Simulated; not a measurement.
# Tm3Pd3Tl3, r2SCAN: a self-consistent calculation at fixed positions

Program: an electronic-structure code (development build), plane waves with its own PAW datasets. The cell is a known structure type with other elements put in, then strained and with its atoms displaced. It was generated, and needn't be a real material.

## Input

Lengths are in Å, energies in eV and positions fractional. Keys for the starting density, mixing and convergence are left out.

```yaml
crystal:
  lattice:
    - [7.551299, -0.001295, 0.001702]
    - [-3.776771, 6.532572, 0.002231]
    - [0.00084, 0.001756, 3.725822]
  atoms:
    - { symbol: Tm, position: [0.592931, 0.010241, 0.51746] }
    - { symbol: Tm, position: [0.413031, 0.415555, 0.51338] }
    - { symbol: Tm, position: [0.002731, 0.581721, 0.501295] }
    - { symbol: Pd, position: [0.999602, 0.996469, 0.512449] }
    - { symbol: Tl, position: [0.244605, 0.00196, 0.01053] }
    - { symbol: Tl, position: [0.756113, 0.758559, 0.007453] }
    - { symbol: Tl, position: [0.006392, 0.248521, 0.99712] }
    - { symbol: Pd, position: [0.340026, 0.667525, 0.986958] }
    - { symbol: Pd, position: [0.679959, 0.343074, 0.005023] }
kpoints:
  mp_grid: { grid: [3, 3, 5], shift: [0.0, 0.0, 0.0] }
magnetization:
  spin_polarized: false
scf:
  occupations: { method: fermi_dirac }
  lower_state_search: standard
hamiltonian:
  pseudopotentials: { kind: paw }
  xc: r2scan
basis:
  ecutwfc: 500
```

## Result

- Free energy: -94104.0462 eV per cell, -10456.0051 eV per atom (its zero depends on the PAW datasets)
- Energy extrapolated to zero smearing: -94103.5676 eV per cell
- Valence electrons: 162
- k-points at the start of the run: 23
- Spin: not polarised

Electrons near each atom are the smooth valence density's integral over a sphere (radii in Å: Tm 1.40, Pd 1.40, Tl 1.40). The spheres may overlap, only waves up to 11 Å⁻¹ are summed, and the values aren't ionic charges.

| Atom | Electrons |
|---|---|
| Tm 1 | 20.93 |
| Tm 2 | 20.93 |
| Tm 3 | 20.95 |
| Pd 4 | 17.75 |
| Tl 5 | 11.56 |
| Tl 6 | 11.57 |
| Tl 7 | 11.59 |
| Pd 8 | 17.41 |
| Pd 9 | 17.42 |

Long-wave Fourier components of the smooth valence density, as its integral over the cell times exp(-iG·r), in electrons:

| h k l | d, Å | Re | Im |
|---|---|---|---|
| 1 -1 0 | 6.539 | -3.12 | 1.08 |
| 1 0 0 | 6.537 | -1.75 | 0.88 |
| 0 1 0 | 6.532 | -4.22 | -0.87 |
| 2 -1 0 | 3.776 | 10.4 | -19.7 |
| 1 -2 0 | 3.773 | 11.4 | 14.4 |
| 1 1 0 | 3.772 | 11.0 | 16.6 |
| 0 0 1 | 3.726 | -13.6 | 4.50 |
| 2 -2 0 | 3.269 | 26.1 | 0.67 |
| 2 0 0 | 3.268 | 22.2 | 0.11 |
| 0 2 0 | 3.266 | 26.7 | -0.05 |
| 1 0 1 | 3.238 | -4.31 | -1.62 |
| 0 1 1 | 3.238 | -5.30 | 1.94 |
| 1 -1 -1 | 3.237 | -1.47 | 0.13 |
| 1 -1 1 | 3.237 | -6.88 | 0.19 |

This state isn't known to be the ground state.
